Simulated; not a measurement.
# Ca2Cl2F2, r2SCAN: a self-consistent calculation at fixed positions

Program: an electronic-structure code (development build), plane waves with its own PAW datasets. The cell is strained, with displaced atoms. It was generated, and needn't be a real material.

## Input

Lengths are in Å, energies in eV and positions fractional. Keys for the starting density, mixing and convergence are left out.

```yaml
crystal:
  lattice:
    - [3.89947, 0.037569, -0.03674]
    - [0.037569, 3.928454, -0.017469]
    - [-0.064328, -0.030587, 7.093682]
  atoms:
    - { symbol: Ca, position: [0.291428, 0.2519, 0.189935] }
    - { symbol: Ca, position: [0.709039, 0.814422, 0.807988] }
    - { symbol: Cl, position: [0.30328, 0.149784, 0.642841] }
    - { symbol: Cl, position: [0.740132, 0.746182, 0.353948] }
    - { symbol: F, position: [0.756079, 0.204701, 0.927973] }
    - { symbol: F, position: [0.208102, 0.773002, 0.987244] }
kpoints:
  mp_grid: { grid: [5, 5, 3], shift: [0.0, 0.0, 0.0] }
magnetization:
  spin_polarized: false
scf:
  occupations: { method: tetrahedron }
  lower_state_search: "off"
hamiltonian:
  pseudopotentials: { kind: paw }
  xc: r2scan
basis:
  ecutwfc: 500
```

## Result

- Free energy: -7442.4443 eV per cell, -1240.4074 eV per atom (its zero depends on the PAW datasets)
- Valence electrons: 48
- k-points at the start of the run: 38
- Spin: not polarised

Electrons near each atom are the smooth valence density's integral over a sphere (radii in Å: Ca 1.40, Cl 1.28, F 0.96). The spheres may overlap, only waves up to 11 Å⁻¹ are summed, and the values aren't ionic charges.

| Atom | Electrons |
|---|---|
| Ca 1 | 8.27 |
| Ca 2 | 9.31 |
| Cl 3 | 6.36 |
| Cl 4 | 6.25 |
| F 5 | 6.86 |
| F 6 | 6.76 |

Long-wave Fourier components of the smooth valence density, as its integral over the cell times exp(-iG·r), in electrons:

| h k l | d, Å | Re | Im |
|---|---|---|---|
| 0 0 1 | 7.093 | 11.3 | 3.63 |
| 0 1 0 | 3.928 | 7.97 | 0.68 |
| 1 0 0 | 3.898 | -3.51 | 0.50 |
| 0 0 2 | 3.546 | -1.89 | 5.51 |
| 0 1 -1 | 3.449 | 4.72 | -5.10 |
| 1 0 -1 | 3.443 | 8.47 | 0.23 |
| 0 1 1 | 3.424 | -1.31 | 5.35 |
| 1 0 1 | 3.390 | -5.19 | -1.12 |
| 1 1 0 | 2.794 | -6.09 | 2.91 |
| 1 -1 0 | 2.741 | 4.09 | -0.92 |
| 1 0 -2 | 2.648 | 19.0 | -3.22 |
| 0 1 -2 | 2.643 | 8.31 | 0.99 |
| 0 1 2 | 2.621 | -8.53 | 2.70 |
| 1 1 -1 | 2.616 | 8.93 | 0.70 |

This state isn't known to be the ground state.
